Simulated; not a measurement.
# Cr7Sb4Sm3, PBE: a self-consistent calculation at fixed positions

Program: an electronic-structure code (development build), plane waves with its own PAW datasets. The cell is a known structure type with other elements put in, then strained and with its atoms displaced. It was generated, and needn't be a real material.

## Input

Lengths are in Å, energies in eV and positions fractional. Keys for the starting density, mixing and convergence are left out.

```yaml
crystal:
  lattice:
    - [0.019196, 4.142199, -0.046865]
    - [8.070626, -2.034256, 0.065394]
    - [-1.744545, 2.151572, -8.135551]
  atoms:
    - { symbol: Cr, position: [0.038854, 0.695026, 0.64866] }
    - { symbol: Cr, position: [0.988609, 0.315593, 0.319934] }
    - { symbol: Sb, position: [0.17857, 0.311593, 0.98695] }
    - { symbol: Sb, position: [0.803037, 0.675255, 0.040095] }
    - { symbol: Cr, position: [0.408671, 0.596494, 0.839285] }
    - { symbol: Cr, position: [0.593604, 0.394996, 0.143636] }
    - { symbol: Sm, position: [0.169041, 0.668504, 0.318333] }
    - { symbol: Sm, position: [0.83579, 0.347736, 0.677447] }
    - { symbol: Cr, position: [0.508149, 0.535551, 0.516357] }
    - { symbol: Sm, position: [0.544128, 0.009674, 0.990985] }
    - { symbol: Sb, position: [0.291066, 0.144053, 0.425308] }
    - { symbol: Sb, position: [0.623844, 0.896056, 0.590948] }
    - { symbol: Cr, position: [0.14031, 0.067011, 0.742628] }
    - { symbol: Cr, position: [0.858943, 0.94916, 0.290142] }
kpoints:
  mp_grid: { grid: [5, 3, 3], shift: [0.5, 0.5, 0.0] }
magnetization:
  spin_polarized: false
scf:
  occupations: { method: fermi_dirac }
  lower_state_search: "off"
hamiltonian:
  pseudopotentials: { kind: paw }
  xc: pbe
basis:
  ecutwfc: 420
```

## Result

- Free energy: -74297.6052 eV per cell, -5306.9718 eV per atom (its zero depends on the PAW datasets)
- Energy extrapolated to zero smearing: -74296.4491 eV per cell
- Valence electrons: 206
- k-points at the start of the run: 23
- Spin: not polarised

Electrons near each atom are the smooth valence density's integral over a sphere (radii in Å: Cr 1.40, Sb 1.40, Sm 1.40). The spheres may overlap, only waves up to 11 Å⁻¹ are summed, and the values aren't ionic charges.

| Atom | Electrons |
|---|---|
| Cr 1 | 13.46 |
| Cr 2 | 13.37 |
| Sb 3 | 13.53 |
| Sb 4 | 13.37 |
| Cr 5 | 13.36 |
| Cr 6 | 13.66 |
| Sm 7 | 13.91 |
| Sm 8 | 13.88 |
| Cr 9 | 13.36 |
| Sm 10 | 13.74 |
| Sb 11 | 13.35 |
| Sb 12 | 13.37 |
| Cr 13 | 13.46 |
| Cr 14 | 13.41 |

Long-wave Fourier components of the smooth valence density, as its integral over the cell times exp(-iG·r), in electrons:

| h k l | d, Å | Re | Im |
|---|---|---|---|
| 0 0 1 | 8.101 | -10.0 | 0.80 |
| 0 1 0 | 7.888 | -12.3 | -1.59 |
| 0 1 -1 | 6.385 | 2.77 | -7.51 |
| 0 1 1 | 5.124 | -12.7 | -4.04 |
| 0 0 2 | 4.051 | 0.68 | -4.56 |
| 0 1 -2 | 3.970 | -11.2 | -7.39 |
| 1 -1 1 | 3.947 | 3.50 | -4.10 |
| 0 2 0 | 3.944 | 4.33 | -6.64 |
| 1 0 0 | 3.932 | 4.49 | -0.73 |
| 0 2 -1 | 3.894 | -14.0 | -3.92 |
| 1 0 1 | 3.871 | -4.13 | -1.11 |
| 1 -1 0 | 3.809 | 13.7 | 6.96 |
| 1 -1 2 | 3.334 | -12.3 | 5.56 |
| 0 1 2 | 3.323 | 5.24 | 8.60 |

This state isn't known to be the ground state.
